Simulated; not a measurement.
# O2Gd2S, r2SCAN0: a self-consistent calculation at fixed positions

Program: an electronic-structure code (development build), plane waves with its own PAW datasets. The cell is strained, with displaced atoms. It was generated, and needn't be a real material.

## Input

Lengths are in Å, energies in eV and positions fractional. Keys for the starting density, mixing and convergence are left out.

```yaml
crystal:
  lattice:
    - [1.9838, 3.359706, 0.012749]
    - [-1.898072, 3.31021, -0.020681]
    - [0.05785, -0.007924, 6.799568]
  atoms:
    - { symbol: O, position: [0.312556, 0.34213, 0.358851], spin: 0.0 }
    - { symbol: O, position: [0.683619, 0.68173, 0.637265], spin: 0.0 }
    - { symbol: Gd, position: [0.696763, 0.630443, 0.247172], spin: 7.0 }
    - { symbol: Gd, position: [0.283833, 0.347726, 0.725298], spin: -7.0 }
    - { symbol: S, position: [0.997159, 0.009496, 0.010571], spin: 0.0 }
kpoints:
  mp_grid: { grid: [3, 3, 2], shift: [0, 0, 0] }
magnetization:
  spin_polarized: true
scf:
  occupations: { method: fermi_dirac }
hamiltonian:
  pseudopotentials: { kind: paw }
  xc: r2scan0
basis:
  ecutwfc: 500
```

## Result

The hybrid ran on the mesh above. Its free energy and density were then corrected to a 5×5×3 mesh, by adding the change that an r2SCAN run showed between the two meshes.

- Free energy: -20741.6615 eV per cell, -4148.3323 eV per atom (its zero depends on the PAW datasets)
- Valence electrons: 54
- k-points at the start of the run: 10
- Spin: collinear
- Total spin moment of the cell: about 0.0 μB

Electrons near each atom are the smooth valence density's integral over a sphere (radii in Å: O 0.95, Gd 1.40, S 1.32). The spheres may overlap, only waves up to 11 Å⁻¹ are summed, and the values aren't ionic charges. The spin moments are the program's own, from other spheres that don't overlap.

| Atom | Electrons | Spin moment, μB |
|---|---|---|
| O 1 | 5.73 | -0.03 |
| O 2 | 5.75 | 0.04 |
| Gd 3 | 15.68 | 6.88 |
| Gd 4 | 15.69 | -6.84 |
| S 5 | 5.57 | 0.00 |

Long-wave Fourier components of the smooth valence density, as its integral over the cell times exp(-iG·r), in electrons:

| h k l | d, Å | Re | Im |
|---|---|---|---|
| 0 0 1 | 6.799 | -4.38 | -0.65 |
| 0 0 2 | 3.399 | -20.9 | -4.38 |
| 1 0 0 | 3.392 | -6.84 | -0.35 |
| 1 1 0 | 3.334 | -15.8 | -1.42 |
| 0 1 0 | 3.317 | -15.7 | -0.81 |
| 1 0 1 | 3.052 | 19.0 | 2.78 |
| 1 0 -1 | 3.019 | -7.96 | 0.75 |
| 0 1 -1 | 3.000 | -3.39 | -0.51 |
| 1 1 -1 | 2.997 | 18.6 | 0.97 |
| 1 1 1 | 2.990 | -3.78 | -4.26 |
| 0 1 1 | 2.963 | 16.0 | 2.44 |
| 1 0 2 | 2.418 | 11.5 | 0.61 |
| 0 1 -2 | 2.393 | 7.86 | -0.58 |
| 1 0 -2 | 2.385 | 1.80 | -0.42 |

This state isn't known to be the ground state.
